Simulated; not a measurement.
# Li2Mn2Cr2O8, PBE +U: a self-consistent calculation at fixed positions

Program: an electronic-structure code (development build), plane waves with its own PAW datasets. The cell is a known structure type with other elements put in, at an estimated volume. It was generated, and needn't be a real material.

## Input

Lengths are in Å, energies in eV and positions fractional. Keys for the starting density, mixing and convergence are left out.

```yaml
crystal:
  lattice:
    - [2.89698446, 4.39362504, 0.0]
    - [2.89698446, -4.39362504, 0.0]
    - [0.0, 0.0, -6.39598208]
  atoms:
    - { symbol: Li, position: [0.6637, 0.3363, 0.75] }
    - { symbol: Li, position: [0.3363, 0.6637, 0.25] }
    - { symbol: Mn, position: [0.0, 0.0, 0.0], spin: -4.5 }
    - { symbol: Mn, position: [0.0, 0.0, 0.5], spin: -4.5 }
    - { symbol: Cr, position: [0.35663, 0.64337, 0.75], spin: 3.0 }
    - { symbol: Cr, position: [0.64337, 0.35663, 0.25], spin: 3.0 }
    - { symbol: O, position: [0.72025, 0.76075, 0.75] }
    - { symbol: O, position: [0.27975, 0.23925, 0.25] }
    - { symbol: O, position: [0.76075, 0.72025, 0.25] }
    - { symbol: O, position: [0.23925, 0.27975, 0.75] }
    - { symbol: O, position: [0.246, 0.754, 0.96772] }
    - { symbol: O, position: [0.754, 0.246, 0.46772] }
    - { symbol: O, position: [0.754, 0.246, 0.03228] }
    - { symbol: O, position: [0.246, 0.754, 0.53228] }
kpoints:
  mp_grid: { grid: [4, 4, 3], shift: [0.0, 0.0, 0.5] }
magnetization:
  spin_polarized: true
scf:
  occupations: { method: fermi_dirac }
hamiltonian:
  pseudopotentials: { kind: paw }
  xc: pbe
  hubbard:
    projectors: all-electron-ortho-atomic
    sites:
      - { species: Cr, l: d, u_eff: 6.88 }
      - { species: Mn, l: d, u_eff: 3.16 }
      - { species: O, l: p, u_eff: 6.08 }
basis:
  ecutwfc: 420
```

## Result

- Free energy: -19473.7543 eV per cell, -1390.9824 eV per atom (its zero depends on the PAW datasets)
- Energy extrapolated to zero smearing: -19473.7493 eV per cell
- Valence electrons: 112
- k-points at the start of the run: 26 (the crystal's symmetry wasn't imposed)
- Spin: collinear
- Total spin moment of the cell: about -12.0 μB

Electrons near each atom are the smooth valence density's integral over a sphere (radii in Å: Li 1.40, Mn 1.40, Cr 1.40, O 0.95). The spheres may overlap, only waves up to 11 Å⁻¹ are summed, and the values aren't ionic charges. The spin moments are the program's own, from other spheres that don't overlap.

| Atom | Electrons | Spin moment, μB |
|---|---|---|
| Li 1 | 3.25 | 0.00 |
| Li 2 | 3.25 | 0.00 |
| Mn 3 | 13.97 | -4.20 |
| Mn 4 | 13.97 | -4.20 |
| Cr 5 | 15.55 | -1.82 |
| Cr 6 | 15.55 | -1.82 |
| O 7 | 5.81 | 0.10 |
| O 8 | 5.81 | 0.10 |
| O 9 | 5.81 | 0.10 |
| O 10 | 5.81 | 0.10 |
| O 11 | 5.80 | 0.20 |
| O 12 | 5.80 | 0.20 |
| O 13 | 5.66 | 0.60 |
| O 14 | 5.66 | 0.60 |

Long-wave Fourier components of the smooth valence density, as its integral over the cell times exp(-iG·r), in electrons:

| h k l | d, Å | Re | Im |
|---|---|---|---|
| 0 1 0 | 4.837 | 7.76 | 0.00 |
| 1 0 0 | 4.837 | 7.76 | 0.00 |
| 1 -1 0 | 4.394 | 16.9 | 0.00 |
| 0 1 1 | 3.858 | -17.0 | 0.31 |
| 0 1 -1 | 3.858 | 17.0 | 0.31 |
| 1 0 1 | 3.858 | 17.0 | -0.31 |
| 1 0 -1 | 3.858 | -17.0 | -0.31 |
| 1 -1 1 | 3.622 | -20.9 | -0.02 |
| 1 -1 -1 | 3.622 | 20.9 | -0.02 |
| 0 0 2 | 3.198 | -3.41 | 0.12 |
| 1 1 0 | 2.897 | 41.5 | 0.00 |
| 0 1 2 | 2.668 | 32.9 | 0.03 |
| 0 1 -2 | 2.668 | 32.9 | -0.03 |
| 1 0 2 | 2.668 | 32.9 | 0.03 |

This state isn't known to be the ground state.
